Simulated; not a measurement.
# Li2Be2B2O6, r2SCAN: a self-consistent calculation at fixed positions

Program: an electronic-structure code (development build), plane waves with its own PAW datasets. The cell is a slab in vacuum. It was generated, and needn't be a real material.

## Input

Lengths are in Å, energies in eV and positions fractional. Keys for the starting density, mixing and convergence are left out.

```yaml
crystal:
  lattice:
    - [6.115079, 0.0, 0.0]
    - [-0.395072, 4.837168, 0.0]
    - [0.0, 0.0, 19.94456365]
  atoms:
    - { symbol: Li, position: [0.326819, 0.513165, 0.52787463] }
    - { symbol: Li, position: [0.083716, 0.886348, 0.56133838] }
    - { symbol: Be, position: [0.614592, 0.998173, 0.55758955] }
    - { symbol: Be, position: [0.844082, 0.375353, 0.52568688] }
    - { symbol: B, position: [0.301534, 0.009032, 0.4297658] }
    - { symbol: B, position: [0.790873, 0.852859, 0.45072347] }
    - { symbol: O, position: [0.339397, 0.93041, 0.50124706] }
    - { symbol: O, position: [0.053735, 0.474362, 0.57046815] }
    - { symbol: O, position: [0.293422, 0.262482, 0.4261813] }
    - { symbol: O, position: [0.839652, 0.553311, 0.45904972] }
    - { symbol: O, position: [0.825929, 0.034797, 0.50842095] }
    - { symbol: O, position: [0.581777, 0.348049, 0.5738187] }
kpoints:
  mp_grid: { grid: [3, 4, 1], shift: [0.5, 0.0, 0.0] }
magnetization:
  spin_polarized: false
scf:
  occupations: { method: fermi_dirac, width: 0.031 }
  lower_state_search: "off"
hamiltonian:
  pseudopotentials: { kind: paw }
  xc: r2scan
efield:
  axis: 3
  dipole_correction: true
basis:
  ecutwfc: 500
```

## Result

- Free energy: -4321.0831 eV per cell, -360.0903 eV per atom (its zero depends on the PAW datasets)
- Energy extrapolated to zero smearing: -4321.0769 eV per cell
- Valence electrons: 52
- k-points at the start of the run: 7
- Spin: not polarised

Electrons near each atom are the smooth valence density's integral over a sphere (radii in Å: Li 1.40, Be 1.31, B 1.15, O 0.95). The spheres may overlap, only waves up to 11 Å⁻¹ are summed, and the values aren't ionic charges.

| Atom | Electrons |
|---|---|
| Li 1 | 3.29 |
| Li 2 | 3.06 |
| Be 3 | 2.50 |
| Be 4 | 4.05 |
| B 5 | 4.35 |
| B 6 | 3.28 |
| O 7 | 5.72 |
| O 8 | 5.62 |
| O 9 | 5.84 |
| O 10 | 5.70 |
| O 11 | 5.91 |
| O 12 | 5.60 |

Long-wave Fourier components of the smooth valence density, as its integral over the cell times exp(-iG·r), in electrons:

| h k l | d, Å | Re | Im |
|---|---|---|---|
| 0 0 1 | 19.945 | -48.5 | 1.90 |
| 0 0 2 | 9.972 | 39.0 | -3.35 |
| 0 0 3 | 6.648 | -26.1 | 4.04 |
| 1 0 0 | 6.095 | 2.11 | -1.09 |
| 1 0 1 | 5.829 | -3.87 | 1.30 |
| 1 0 -1 | 5.829 | -0.36 | 0.03 |
| 1 0 2 | 5.200 | 4.86 | -0.62 |
| 1 0 -2 | 5.200 | -0.68 | 1.55 |
| 0 0 4 | 4.986 | 12.7 | -3.86 |
| 0 1 0 | 4.837 | -1.84 | -6.01 |
| 0 1 1 | 4.701 | 1.51 | 2.23 |
| 0 1 -1 | 4.701 | 0.59 | 7.70 |
| 1 0 3 | 4.493 | -4.49 | -0.69 |
| 1 0 -3 | 4.493 | 0.68 | -3.13 |

This state isn't known to be the ground state.
